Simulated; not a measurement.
# H2Sn, r2SCAN: a self-consistent calculation at fixed positions

Program: an electronic-structure code (development build), plane waves with its own PAW datasets. The cell is a known structure type with other elements put in, then strained and with its atoms displaced. It was generated, and needn't be a real material.

## Input

Lengths are in Å, energies in eV and positions fractional. Keys for the starting density, mixing and convergence are left out.

```yaml
crystal:
  lattice:
    - [0.007139, 2.203474, 2.205023]
    - [2.174633, 0.0058, 2.206362]
    - [2.2013, 2.23148, -0.020867]
  atoms:
    - { symbol: H, position: [0.238943, 0.270893, 0.196025] }
    - { symbol: H, position: [0.762201, 0.744258, 0.780126] }
    - { symbol: Sn, position: [0.004445, 0.974522, 0.022681] }
kpoints:
  mp_grid: { grid: [7, 7, 7], shift: [0.5, 0.5, 0.5] }
magnetization:
  spin_polarized: false
scf:
  occupations: { method: fermi_dirac }
  lower_state_search: "off"
hamiltonian:
  pseudopotentials: { kind: paw }
  xc: r2scan
basis:
  ecutwfc: 500
```

## Result

- Free energy: -6065.8146 eV per cell, -2021.9382 eV per atom (its zero depends on the PAW datasets)
- Energy extrapolated to zero smearing: -6065.8068 eV per cell
- Valence electrons: 16
- k-points at the start of the run: 172
- Spin: not polarised

Electrons near each atom are the smooth valence density's integral over a sphere (radii in Å: H 0.66, Sn 1.40). The spheres may overlap, only waves up to 11 Å⁻¹ are summed, and the values aren't ionic charges.

| Atom | Electrons |
|---|---|
| H 1 | 0.81 |
| H 2 | 0.80 |
| Sn 3 | 12.93 |

Long-wave Fourier components of the smooth valence density, as its integral over the cell times exp(-iG·r), in electrons:

| h k l | d, Å | Re | Im |
|---|---|---|---|
| 0 0 1 | 2.575 | 7.35 | -0.97 |
| 1 1 1 | 2.543 | 6.68 | -0.08 |
| 0 1 0 | 2.534 | 6.78 | 1.10 |
| 1 0 0 | 2.532 | 7.05 | -0.20 |
| 1 1 0 | 2.216 | 4.81 | 0.84 |
| 1 0 1 | 2.214 | 4.84 | -1.09 |
| 0 1 1 | 2.184 | 4.78 | 0.07 |
| 0 1 -1 | 1.574 | 4.03 | 0.98 |
| 1 1 2 | 1.567 | 4.06 | -0.48 |
| 1 0 -1 | 1.562 | 4.15 | 0.35 |
| 2 1 1 | 1.559 | 4.10 | -0.12 |
| 1 2 1 | 1.549 | 4.03 | 0.50 |
| 1 -1 0 | 1.543 | 4.01 | -0.61 |
| 1 0 2 | 1.344 | 2.21 | -0.84 |

This state isn't known to be the ground state.
